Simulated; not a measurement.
# MnCsS2, B3LYP: a self-consistent calculation at fixed positions

Program: an electronic-structure code (development build), plane waves with its own PAW datasets. The cell is a known structure type with other elements put in, at an estimated volume. It was generated, and needn't be a real material.

## Input

Lengths are in Å, energies in eV and positions fractional. Keys for the starting density, mixing and convergence are left out.

```yaml
crystal:
  lattice:
    - [1.86173, 3.224607, 0.0]
    - [-1.86173, 3.224607, 0.0]
    - [0.0, 0.0, 6.956586]
  atoms:
    - { symbol: Mn, position: [0.0, 0.0, 0.0], spin: 4.5 }
    - { symbol: Cs, position: [0.0, 0.0, 0.5] }
    - { symbol: S, position: [0.3333, 0.3334, 0.245] }
    - { symbol: S, position: [0.6667, 0.6666, 0.755] }
kpoints:
  mp_grid: { grid: [3, 3, 2], shift: [0, 0, 0] }
magnetization:
  spin_polarized: true
scf:
  occupations: { method: fermi_dirac }
hamiltonian:
  pseudopotentials: { kind: paw }
  xc: b3lyp
basis:
  ecutwfc: 420
```

## Result

The hybrid ran on the mesh above. Its free energy and density were then corrected to a 6×6×3 mesh, by adding the change that a BLYP run showed between the two meshes.

- Free energy: -11404.2264 eV per cell, -2851.0566 eV per atom (its zero depends on the PAW datasets)
- Valence electrons: 36
- k-points at the start of the run: 8
- Spin: collinear
- Total spin moment of the cell: about 4.0 μB

Electrons near each atom are the smooth valence density's integral over a sphere (radii in Å: Mn 1.40, Cs 1.40, S 1.32). The spheres may overlap, only waves up to 11 Å⁻¹ are summed, and the values aren't ionic charges. The spin moments are the program's own, from other spheres that don't overlap.

| Atom | Electrons | Spin moment, μB |
|---|---|---|
| Mn 1 | 13.72 | 4.40 |
| Cs 2 | 6.97 | -0.07 |
| S 3 | 5.40 | -0.24 |
| S 4 | 5.40 | -0.24 |

Long-wave Fourier components of the smooth valence density, as its integral over the cell times exp(-iG·r), in electrons:

| h k l | d, Å | Re | Im |
|---|---|---|---|
| 0 0 1 | 6.957 | 6.91 | 0.00 |
| 0 0 2 | 3.478 | 8.26 | 0.00 |
| 0 1 0 | 3.225 | 11.2 | 0.00 |
| 1 0 0 | 3.225 | 11.2 | 0.00 |
| 1 1 0 | 3.225 | 11.2 | 0.00 |
| 0 1 1 | 2.926 | 2.73 | 0.00 |
| 0 1 -1 | 2.926 | 11.6 | 0.00 |
| 1 0 1 | 2.926 | 2.73 | 0.00 |
| 1 0 -1 | 2.926 | 11.6 | 0.00 |
| 1 1 1 | 2.926 | 11.6 | 0.00 |
| 1 1 -1 | 2.926 | 2.73 | 0.00 |
| 0 1 2 | 2.365 | 11.8 | 0.00 |
| 0 1 -2 | 2.365 | 12.0 | 0.00 |
| 1 0 2 | 2.365 | 11.8 | 0.00 |

This state isn't known to be the ground state.
